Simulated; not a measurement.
# F6CrHg, PBE: a self-consistent calculation at fixed positions

Program: an electronic-structure code (development build), plane waves with its own PAW datasets. The cell is strained, with displaced atoms. It was generated, and needn't be a real material.

## Input

Lengths are in Å, energies in eV and positions fractional. Keys for the starting density, mixing and convergence are left out.

```yaml
crystal:
  lattice:
    - [5.034505, -0.003508, 0.026478]
    - [-2.520291, 4.249847, 0.049282]
    - [0.026577, -2.765116, 4.61342]
  atoms:
    - { symbol: F, position: [0.237323, 0.879146, 0.820582] }
    - { symbol: F, position: [0.897722, 0.109288, 0.783577] }
    - { symbol: F, position: [0.562621, 0.553054, 0.807079] }
    - { symbol: F, position: [0.779087, 0.167352, 0.209175] }
    - { symbol: F, position: [0.065522, 0.824816, 0.220329] }
    - { symbol: F, position: [0.37635, 0.476376, 0.229472] }
    - { symbol: Cr, position: [0.993931, 0.033695, 0.0032] }
    - { symbol: Hg, position: [0.514722, 0.023568, 0.514939] }
kpoints:
  mp_grid: { grid: [4, 5, 4], shift: [0.0, 0.0, 0.0] }
magnetization:
  spin_polarized: false
scf:
  occupations: { method: fermi_dirac }
  lower_state_search: "off"
hamiltonian:
  pseudopotentials: { kind: paw }
  xc: pbe
basis:
  ecutwfc: 420
```

## Result

- Free energy: -22038.1208 eV per cell, -2754.7651 eV per atom (its zero depends on the PAW datasets)
- Energy extrapolated to zero smearing: -22037.9620 eV per cell
- Valence electrons: 76
- k-points at the start of the run: 42
- Spin: not polarised

Electrons near each atom are the smooth valence density's integral over a sphere (radii in Å: F 0.96, Cr 1.40, Hg 1.40). The spheres may overlap, only waves up to 11 Å⁻¹ are summed, and the values aren't ionic charges.

| Atom | Electrons |
|---|---|
| F 1 | 6.72 |
| F 2 | 6.95 |
| F 3 | 6.67 |
| F 4 | 6.78 |
| F 5 | 6.68 |
| F 6 | 6.72 |
| Cr 7 | 16.37 |
| Hg 8 | 18.50 |

Long-wave Fourier components of the smooth valence density, as its integral over the cell times exp(-iG·r), in electrons:

| h k l | d, Å | Re | Im |
|---|---|---|---|
| 0 0 1 | 4.653 | 5.26 | 0.41 |
| 1 0 0 | 4.162 | -2.35 | 0.91 |
| 1 -1 0 | 4.146 | -0.32 | 3.93 |
| 0 1 -1 | 4.030 | -0.59 | -3.42 |
| 0 1 0 | 3.676 | 27.0 | -2.61 |
| 1 -1 1 | 3.672 | 24.8 | 4.04 |
| 1 0 -1 | 3.639 | 25.4 | 2.49 |
| 1 0 1 | 2.749 | 19.1 | -4.47 |
| 1 -1 -1 | 2.726 | 19.7 | 1.03 |
| 0 1 -2 | 2.659 | 21.0 | -1.76 |
| 2 -1 0 | 2.517 | 1.80 | -1.19 |
| 1 -2 1 | 2.469 | 2.40 | 5.68 |
| 1 1 -1 | 2.466 | 9.74 | -4.24 |
| 0 1 1 | 2.365 | -3.08 | 4.26 |

This state isn't known to be the ground state.
